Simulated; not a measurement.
# NaScSe2CeS, r2SCAN: a self-consistent calculation at fixed positions

Program: an electronic-structure code (development build), plane waves with its own PAW datasets. The cell is a stack of two films. It was generated, and needn't be a real material.

## Input

Lengths are in Å, energies in eV and positions fractional. Keys for the starting density, mixing and convergence are left out.

```yaml
crystal:
  lattice:
    - [4.066273, -0.008349, -0.02546]
    - [2.025906, 3.57826, 0.004679]
    - [-0.067677, 0.053436, 10.894024]
  atoms:
    - { symbol: Na, position: [0.24656, 0.220856, 0.500277] }
    - { symbol: Sc, position: [0.915971, 0.893, 0.243712] }
    - { symbol: Se, position: [0.545548, 0.600054, 0.361172] }
    - { symbol: Se, position: [0.284232, 0.193341, 0.127611] }
    - { symbol: Ce, position: [0.412417, 0.799646, 0.8982] }
    - { symbol: S, position: [0.762986, 0.122901, 0.725195] }
kpoints:
  mp_grid: { grid: [5, 5, 2], shift: [0.5, 0.5, 0.5] }
magnetization:
  spin_polarized: true
scf:
  occupations: { method: fermi_dirac, width: 0.0796 }
hamiltonian:
  pseudopotentials: { kind: paw }
  xc: r2scan
basis:
  ecutwfc: 500
```

## Result

- Free energy: -22090.7225 eV per cell, -3681.7871 eV per atom (its zero depends on the PAW datasets)
- Energy extrapolated to zero smearing: -22090.6919 eV per cell
- Valence electrons: 70
- k-points at the start of the run: 25
- Spin: collinear
- Total spin moment of the cell: about 1.9 μB

Electrons near each atom are the smooth valence density's integral over a sphere (radii in Å: Na 1.40, Sc 1.40, Se 1.40, Ce 1.40, S 1.32). The spheres may overlap, only waves up to 11 Å⁻¹ are summed, and the values aren't ionic charges. The spin moments are the program's own, from other spheres that don't overlap.

| Atom | Electrons | Spin moment, μB |
|---|---|---|
| Na 1 | 8.25 | 0.00 |
| Sc 2 | 9.58 | 0.16 |
| Se 3 | 15.25 | 0.00 |
| Se 4 | 15.24 | -0.01 |
| Ce 5 | 9.26 | 1.26 |
| S 6 | 5.24 | -0.01 |

Long-wave Fourier components of the smooth valence density, as its integral over the cell times exp(-iG·r), in electrons:

| h k l | d, Å | Re | Im |
|---|---|---|---|
| 0 0 1 | 10.893 | 0.42 | -21.1 |
| 0 0 2 | 5.447 | -6.08 | 5.77 |
| 0 0 3 | 3.631 | -6.90 | -4.73 |
| 0 1 0 | 3.582 | 5.63 | -3.51 |
| 1 0 0 | 3.542 | -12.6 | -11.5 |
| 1 1 0 | 3.530 | -4.98 | -9.51 |
| 0 1 1 | 3.413 | 9.86 | 1.70 |
| 0 1 -1 | 3.393 | 8.26 | -2.84 |
| 1 0 -1 | 3.384 | 5.57 | -7.93 |
| 1 1 -1 | 3.364 | -4.29 | -1.58 |
| 1 0 1 | 3.353 | -1.85 | -3.75 |
| 1 1 1 | 3.352 | -6.03 | 5.46 |
| 0 1 2 | 3.006 | -24.8 | -20.3 |
| 1 0 -2 | 2.991 | 5.68 | -0.97 |

This state isn't known to be the ground state. An open f shell has many self-consistent states, and a run often ends in a higher one.
